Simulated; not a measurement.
# Pt2Nb, a composed functional: a self-consistent calculation at fixed positions

Program: an electronic-structure code (development build), plane waves with its own PAW datasets. The cell matches entry 1523673 of the Crystallography Open Database, at 1.044 times its volume per atom.

## Input

Lengths are in Å, energies in eV and positions fractional. Keys for the starting density, mixing and convergence are left out.

```yaml
crystal:
  lattice:
    - [-1.42083035, 4.29089751, 2.00417734]
    - [1.42083035, -4.29089751, 2.00417734]
    - [1.42083035, 4.29089751, -2.00417734]
  atoms:
    - { symbol: Pt, position: [0.337, 0.0, 0.337] }
    - { symbol: Pt, position: [0.663, 0.0, 0.663] }
    - { symbol: Nb, position: [0.0, 0.0, 0.0] }
kpoints:
  mp_grid: { grid: [5, 8, 7], shift: [0.0, 0.0, 0.0] }
magnetization:
  spin_polarized: false
scf:
  occupations: { method: fermi_dirac }
  lower_state_search: "off"
hamiltonian:
  pseudopotentials: { kind: paw }
  xc: { exchange: { b88: 0.66, rpbe: 0.34 }, correlation: lyp }
basis:
  ecutwfc: 420
```

## Result

- Free energy: -29644.5474 eV per cell, -9881.5158 eV per atom (its zero depends on the PAW datasets)
- Energy extrapolated to zero smearing: -29644.5175 eV per cell
- Valence electrons: 49
- k-points at the start of the run: 141
- Spin: not polarised

Electrons near each atom are the smooth valence density's integral over a sphere (radii in Å: Pt 1.40, Nb 1.40). The spheres may overlap, only waves up to 11 Å⁻¹ are summed, and the values aren't ionic charges.

| Atom | Electrons |
|---|---|
| Pt 1 | 17.13 |
| Pt 2 | 17.13 |
| Nb 3 | 11.39 |

Long-wave Fourier components of the smooth valence density, as its integral over the cell times exp(-iG·r), in electrons:

| h k l | d, Å | Re | Im |
|---|---|---|---|
| 1 -1 1 | 4.291 | -3.55 | 0.00 |
| 0 1 -1 | 3.632 | -5.00 | 0.00 |
| 1 0 0 | 3.632 | -5.00 | 0.00 |
| 0 0 1 | 2.698 | -4.25 | 0.00 |
| 1 -1 0 | 2.698 | -4.25 | 0.00 |
| 1 -2 2 | 2.329 | 21.0 | 0.00 |
| 2 -1 1 | 2.329 | 21.0 | 0.00 |
| 0 1 0 | 2.318 | 20.8 | 0.00 |
| 1 0 -1 | 2.318 | 20.8 | 0.00 |
| 2 -2 2 | 2.145 | -4.10 | 0.00 |
| 0 1 -2 | 2.040 | -2.25 | 0.00 |
| 1 0 1 | 2.040 | -2.25 | 0.00 |
| 1 -2 1 | 2.040 | -2.25 | 0.00 |
| 2 -1 0 | 2.040 | -2.25 | 0.00 |

This state isn't known to be the ground state.
